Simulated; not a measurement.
# Ti2O6Ba2, PBE +U: a self-consistent calculation at fixed positions

Program: an electronic-structure code (development build), plane waves with its own PAW datasets. The cell matches entry 1525437 of the Crystallography Open Database, at 0.991 times its volume per atom.

## Input

Lengths are in Å, energies in eV and positions fractional. Keys for the starting density, mixing and convergence are left out.

```yaml
crystal:
  lattice:
    - [3.97894443, 0.0, 0.0]
    - [0.0, 7.95788887, 0.0]
    - [0.0, 0.0, 4.01233906]
  atoms:
    - { symbol: Ti, position: [0.5, 0.25, 0.51] }
    - { symbol: Ti, position: [0.5, 0.75, 0.51] }
    - { symbol: O, position: [0.5, 0.0, 0.479] }
    - { symbol: O, position: [0.5, 0.5, 0.479] }
    - { symbol: O, position: [0.0, 0.25, 0.479] }
    - { symbol: O, position: [0.0, 0.75, 0.479] }
    - { symbol: O, position: [0.5, 0.25, 0.978] }
    - { symbol: O, position: [0.5, 0.75, 0.978] }
    - { symbol: Ba, position: [0.0, 0.0, 0.0] }
    - { symbol: Ba, position: [0.0, 0.5, 0.0] }
kpoints:
  mp_grid: { grid: [5, 3, 5], shift: [0.5, 0.0, 0.5] }
magnetization:
  spin_polarized: true
scf:
  occupations: { method: gaussian, width: 0.1633 }
hamiltonian:
  pseudopotentials: { kind: paw }
  xc: pbe
  hubbard:
    projectors: all-electron-ortho-atomic
    sites: [{ species: Ti, l: d, u_eff: 6.27 }]
basis:
  ecutwfc: 420
```

## Result

- Free energy: -20308.4083 eV per cell, -2030.8408 eV per atom (its zero depends on the PAW datasets)
- Energy extrapolated to zero smearing: -20308.4083 eV per cell
- Valence electrons: 80
- k-points at the start of the run: 18
- Spin: collinear, with every site's spin moment under 0.01 μB

Electrons near each atom are the smooth valence density's integral over a sphere (radii in Å: Ti 1.40, O 0.95, Ba 1.40). The spheres may overlap, only waves up to 11 Å⁻¹ are summed, and the values aren't ionic charges.

| Atom | Electrons |
|---|---|
| Ti 1 | 11.65 |
| Ti 2 | 11.65 |
| O 3 | 5.75 |
| O 4 | 5.75 |
| O 5 | 5.75 |
| O 6 | 5.75 |
| O 7 | 5.76 |
| O 8 | 5.76 |
| Ba 9 | 7.47 |
| Ba 10 | 7.47 |

Long-wave Fourier components of the smooth valence density, as its integral over the cell times exp(-iG·r), in electrons:

| h k l | d, Å | Re | Im |
|---|---|---|---|
| 0 0 1 | 4.012 | -16.8 | -0.20 |
| 0 2 0 | 3.979 | -16.8 | 0.00 |
| 1 0 0 | 3.979 | -16.8 | 0.00 |
| 0 2 1 | 2.825 | 10.9 | -2.10 |
| 0 2 -1 | 2.825 | 10.9 | 2.10 |
| 1 0 1 | 2.825 | 10.9 | -2.10 |
| 1 0 -1 | 2.825 | 10.9 | 2.10 |
| 1 2 0 | 2.813 | 10.7 | 0.00 |
| 1 -2 0 | 2.813 | 10.7 | 0.00 |
| 1 2 1 | 2.304 | 14.1 | 3.67 |
| 1 2 -1 | 2.304 | 14.1 | -3.67 |
| 1 -2 1 | 2.304 | 14.1 | 3.67 |
| 1 -2 -1 | 2.304 | 14.1 | -3.67 |
| 0 0 2 | 2.006 | 29.1 | 3.75 |

This state isn't known to be the ground state.
